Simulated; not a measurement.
# Ca4Se8, BLYP: a self-consistent calculation at fixed positions

Program: an electronic-structure code (development build), plane waves with its own PAW datasets. The cell is a known structure type with other elements put in, then strained and with its atoms displaced. It was generated, and needn't be a real material.

## Input

Lengths are in Å, energies in eV and positions fractional. Keys for the starting density, mixing and convergence are left out.

```yaml
crystal:
  lattice:
    - [6.283915, -0.005661, -0.022006]
    - [-0.003151, 3.480016, -0.002251]
    - [-0.049288, -0.009058, 14.039182]
  atoms:
    - { symbol: Ca, position: [0.543948, 0.993114, 0.986953] }
    - { symbol: Ca, position: [0.4688, 0.494918, 0.487478] }
    - { symbol: Ca, position: [0.915609, 0.508537, 4.1e-05] }
    - { symbol: Ca, position: [0.095042, 0.998628, 0.496643] }
    - { symbol: Se, position: [0.296878, 0.513159, 0.097741] }
    - { symbol: Se, position: [0.700754, 0.010452, 0.596282] }
    - { symbol: Se, position: [0.360434, 0.996026, 0.349404] }
    - { symbol: Se, position: [0.657065, 0.513937, 0.845698] }
    - { symbol: Se, position: [0.854657, 0.504847, 0.391632] }
    - { symbol: Se, position: [0.145866, 0.003833, 0.886584] }
    - { symbol: Se, position: [0.807848, 0.002312, 0.137171] }
    - { symbol: Se, position: [0.201893, 0.503812, 0.632789] }
kpoints:
  mp_grid: { grid: [3, 5, 2], shift: [0.0, 0.5, 0.5] }
magnetization:
  spin_polarized: false
scf:
  occupations: { method: fermi_dirac, width: 0.0371 }
  lower_state_search: "off"
hamiltonian:
  pseudopotentials: { kind: paw }
  xc: blyp
basis:
  ecutwfc: 420
```

## Result

- Free energy: -51135.1016 eV per cell, -4261.2585 eV per atom (its zero depends on the PAW datasets)
- Energy extrapolated to zero smearing: -51135.0592 eV per cell
- Valence electrons: 168
- k-points at the start of the run: 15
- Spin: not polarised

Electrons near each atom are the smooth valence density's integral over a sphere (radii in Å: Ca 1.40, Se 1.40). The spheres may overlap, only waves up to 11 Å⁻¹ are summed, and the values aren't ionic charges.

| Atom | Electrons |
|---|---|
| Ca 1 | 8.79 |
| Ca 2 | 8.89 |
| Ca 3 | 8.86 |
| Ca 4 | 8.89 |
| Se 5 | 14.86 |
| Se 6 | 14.85 |
| Se 7 | 14.94 |
| Se 8 | 14.92 |
| Se 9 | 14.86 |
| Se 10 | 14.83 |
| Se 11 | 14.95 |
| Se 12 | 14.97 |

Long-wave Fourier components of the smooth valence density, as its integral over the cell times exp(-iG·r), in electrons:

| h k l | d, Å | Re | Im |
|---|---|---|---|
| 0 0 1 | 14.039 | -1.03 | 0.01 |
| 0 0 2 | 7.019 | 36.1 | 2.94 |
| 1 0 0 | 6.284 | -0.85 | 0.73 |
| 1 0 -1 | 5.750 | 1.75 | 3.73 |
| 1 0 1 | 5.721 | 1.81 | 4.05 |
| 1 0 -2 | 4.698 | 3.65 | 1.87 |
| 0 0 3 | 4.680 | -2.37 | -0.95 |
| 1 0 2 | 4.666 | 1.78 | -2.69 |
| 1 0 -3 | 3.766 | -2.94 | -12.3 |
| 1 0 3 | 3.741 | -0.69 | -12.9 |
| 0 0 4 | 3.510 | -57.0 | -11.8 |
| 0 1 0 | 3.480 | 0.04 | 2.21 |
| 0 1 -1 | 3.379 | 0.40 | 9.42 |
| 0 1 1 | 3.377 | 1.23 | -5.83 |

This state isn't known to be the ground state.
